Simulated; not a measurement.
# Na4Fe4O12, PBE +U: a self-consistent calculation at fixed positions

Program: an electronic-structure code (development build), plane waves with its own PAW datasets. The cell is a known structure type with other elements put in, at an estimated volume. It was generated, and needn't be a real material.

## Input

Lengths are in Å, energies in eV and positions fractional. Keys for the starting density, mixing and convergence are left out.

```yaml
crystal:
  lattice:
    - [0.0, 8.93062298, 0.0]
    - [5.15610435, 0.0, 0.0]
    - [0.0, -2.97687433, 5.02917774]
  atoms:
    - { symbol: Na, position: [0.357, 0.0, 0.071] }
    - { symbol: Na, position: [0.857, 0.5, 0.071] }
    - { symbol: Na, position: [0.143, 0.5, 0.929] }
    - { symbol: Na, position: [0.643, 0.0, 0.929] }
    - { symbol: Fe, position: [0.1494, 0.0, 0.4482] }
    - { symbol: Fe, position: [0.6494, 0.5, 0.4482] }
    - { symbol: Fe, position: [0.3506, 0.5, 0.5518] }
    - { symbol: Fe, position: [0.8506, 0.0, 0.5518] }
    - { symbol: O, position: [0.263, 0.282, 0.717] }
    - { symbol: O, position: [0.763, 0.782, 0.717] }
    - { symbol: O, position: [0.368, 0.823, 0.717] }
    - { symbol: O, position: [0.868, 0.323, 0.717] }
    - { symbol: O, position: [0.086, 0.895, 0.717] }
    - { symbol: O, position: [0.586, 0.395, 0.717] }
    - { symbol: O, position: [0.237, 0.218, 0.283] }
    - { symbol: O, position: [0.737, 0.718, 0.283] }
    - { symbol: O, position: [0.132, 0.677, 0.283] }
    - { symbol: O, position: [0.632, 0.177, 0.283] }
    - { symbol: O, position: [0.414, 0.605, 0.283] }
    - { symbol: O, position: [0.914, 0.105, 0.283] }
kpoints:
  mp_grid: { grid: [3, 4, 4], shift: [0.5, 0.5, 0.0] }
magnetization:
  spin_polarized: true
scf:
  occupations: { method: gaussian, width: 0.0144 }
hamiltonian:
  pseudopotentials: { kind: paw }
  xc: pbe
  hubbard:
    projectors: all-electron-ortho-atomic
    sites: [{ species: Fe, l: d, u_eff: 3.38 }]
basis:
  ecutwfc: 420
```

## Result

- Free energy: -30661.2622 eV per cell, -1533.0631 eV per atom (its zero depends on the PAW datasets)
- Energy extrapolated to zero smearing: -30661.2622 eV per cell
- Valence electrons: 172
- k-points at the start of the run: 24 (the crystal's symmetry wasn't imposed)
- Spin: collinear
- Total spin moment of the cell: about 0.0 μB

Electrons near each atom are the smooth valence density's integral over a sphere (radii in Å: Na 1.40, Fe 1.40, O 0.95). The spheres may overlap, only waves up to 11 Å⁻¹ are summed, and the values aren't ionic charges. The spin moments are the program's own, from other spheres that don't overlap.

| Atom | Electrons | Spin moment, μB |
|---|---|---|
| Na 1 | 8.53 | 0.00 |
| Na 2 | 8.53 | 0.00 |
| Na 3 | 8.53 | 0.00 |
| Na 4 | 8.53 | 0.00 |
| Fe 5 | 16.43 | -2.80 |
| Fe 6 | 16.43 | -2.80 |
| Fe 7 | 16.43 | 2.80 |
| Fe 8 | 16.43 | 2.80 |
| O 9 | 5.57 | 0.01 |
| O 10 | 5.57 | 0.01 |
| O 11 | 5.57 | 0.01 |
| O 12 | 5.57 | 0.01 |
| O 13 | 5.57 | 0.01 |
| O 14 | 5.57 | 0.01 |
| O 15 | 5.57 | -0.01 |
| O 16 | 5.57 | -0.01 |
| O 17 | 5.57 | -0.01 |
| O 18 | 5.57 | -0.01 |
| O 19 | 5.57 | -0.01 |
| O 20 | 5.57 | -0.01 |

Long-wave Fourier components of the smooth valence density, as its integral over the cell times exp(-iG·r), in electrons:

| h k l | d, Å | Re | Im |
|---|---|---|---|
| 0 0 1 | 5.029 | -37.0 | 0.00 |
| 1 1 0 | 4.282 | 20.2 | 0.00 |
| 1 -1 0 | 4.282 | 20.2 | 0.00 |
| 2 0 -1 | 4.282 | 20.2 | 0.00 |
| 1 1 -1 | 3.843 | -33.7 | 0.00 |
| 1 -1 -1 | 3.843 | -33.7 | 0.00 |
| 2 0 0 | 3.843 | -33.7 | 0.00 |
| 1 1 1 | 2.881 | -51.5 | 0.00 |
| 1 -1 1 | 2.881 | -51.5 | 0.00 |
| 2 0 -2 | 2.881 | -51.5 | 0.00 |
| 0 2 0 | 2.578 | 45.2 | 0.00 |
| 3 1 -1 | 2.578 | 45.2 | 0.00 |
| 3 -1 -1 | 2.578 | 45.2 | 0.00 |
| 0 0 2 | 2.515 | 4.68 | 0.00 |

This state isn't known to be the ground state.
